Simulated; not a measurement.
# LiPt7, a composed functional: a self-consistent calculation at fixed positions

Program: an electronic-structure code (development build), plane waves with its own PAW datasets. The cell matches entry 1523303 of the Crystallography Open Database, at 0.995 times its volume per atom.

## Input

Lengths are in Å, energies in eV and positions fractional. Keys for the starting density, mixing and convergence are left out.

```yaml
crystal:
  lattice:
    - [0.0, 3.855455, 3.855455]
    - [3.855455, 0.0, 3.855455]
    - [3.855455, 3.855455, 0.0]
  atoms:
    - { symbol: Li, position: [0.5, 0.5, 0.5] }
    - { symbol: Pt, position: [0.0, 0.0, 0.0] }
    - { symbol: Pt, position: [0.5, 0.0, 0.0] }
    - { symbol: Pt, position: [0.5, 0.0, 0.5] }
    - { symbol: Pt, position: [0.0, 0.5, 0.5] }
    - { symbol: Pt, position: [0.0, 0.5, 0.0] }
    - { symbol: Pt, position: [0.5, 0.5, 0.0] }
    - { symbol: Pt, position: [0.0, 0.0, 0.5] }
kpoints:
  mp_grid: { grid: [2, 2, 2], shift: [0, 0, 0] }
magnetization:
  spin_polarized: false
scf:
  occupations: { method: fermi_dirac, width: 0.0375 }
hamiltonian:
  pseudopotentials: { kind: paw }
  xc:
    exchange: hjs_pbesol
    correlation: pbesol
    exx: { coeff: 0.19, omega: 0.278 }
basis:
  ecutwfc: 420
```

## Result

The hybrid ran on the mesh above. Its free energy and density were then corrected to a 4×4×4 mesh, by adding the change that a PBEsol run showed between the two meshes.

- Free energy: -87093.8966 eV per cell, -10886.7371 eV per atom (its zero depends on the PAW datasets)
- Valence electrons: 129
- k-points at the start of the run: 3
- Spin: not polarised

Electrons near each atom are the smooth valence density's integral over a sphere (radii in Å: Li 1.40, Pt 1.40). The spheres may overlap, only waves up to 11 Å⁻¹ are summed, and the values aren't ionic charges.

| Atom | Electrons |
|---|---|
| Li 1 | 3.23 |
| Pt 2 | 17.20 |
| Pt 3 | 17.16 |
| Pt 4 | 17.16 |
| Pt 5 | 17.16 |
| Pt 6 | 17.16 |
| Pt 7 | 17.16 |
| Pt 8 | 17.16 |

Long-wave Fourier components of the smooth valence density, as its integral over the cell times exp(-iG·r), in electrons:

| h k l | d, Å | Re | Im |
|---|---|---|---|
| 0 1 0 | 4.452 | 11.7 | 0.00 |
| 1 0 0 | 4.452 | 11.7 | 0.00 |
| 1 1 1 | 4.452 | 11.7 | 0.00 |
| 0 0 1 | 4.452 | 11.7 | 0.00 |
| 1 1 0 | 3.856 | -10.9 | 0.00 |
| 0 1 1 | 3.856 | -10.9 | 0.00 |
| 1 0 1 | 3.856 | -10.9 | 0.00 |
| 0 1 -1 | 2.726 | -8.09 | 0.00 |
| 1 0 -1 | 2.726 | -8.09 | 0.00 |
| 1 2 1 | 2.726 | -8.09 | 0.00 |
| 1 -1 0 | 2.726 | -8.09 | 0.00 |
| 2 1 1 | 2.726 | -8.09 | 0.00 |
| 1 1 2 | 2.726 | -8.09 | 0.00 |
| 1 2 0 | 2.325 | 6.46 | 0.00 |

This state isn't known to be the ground state.
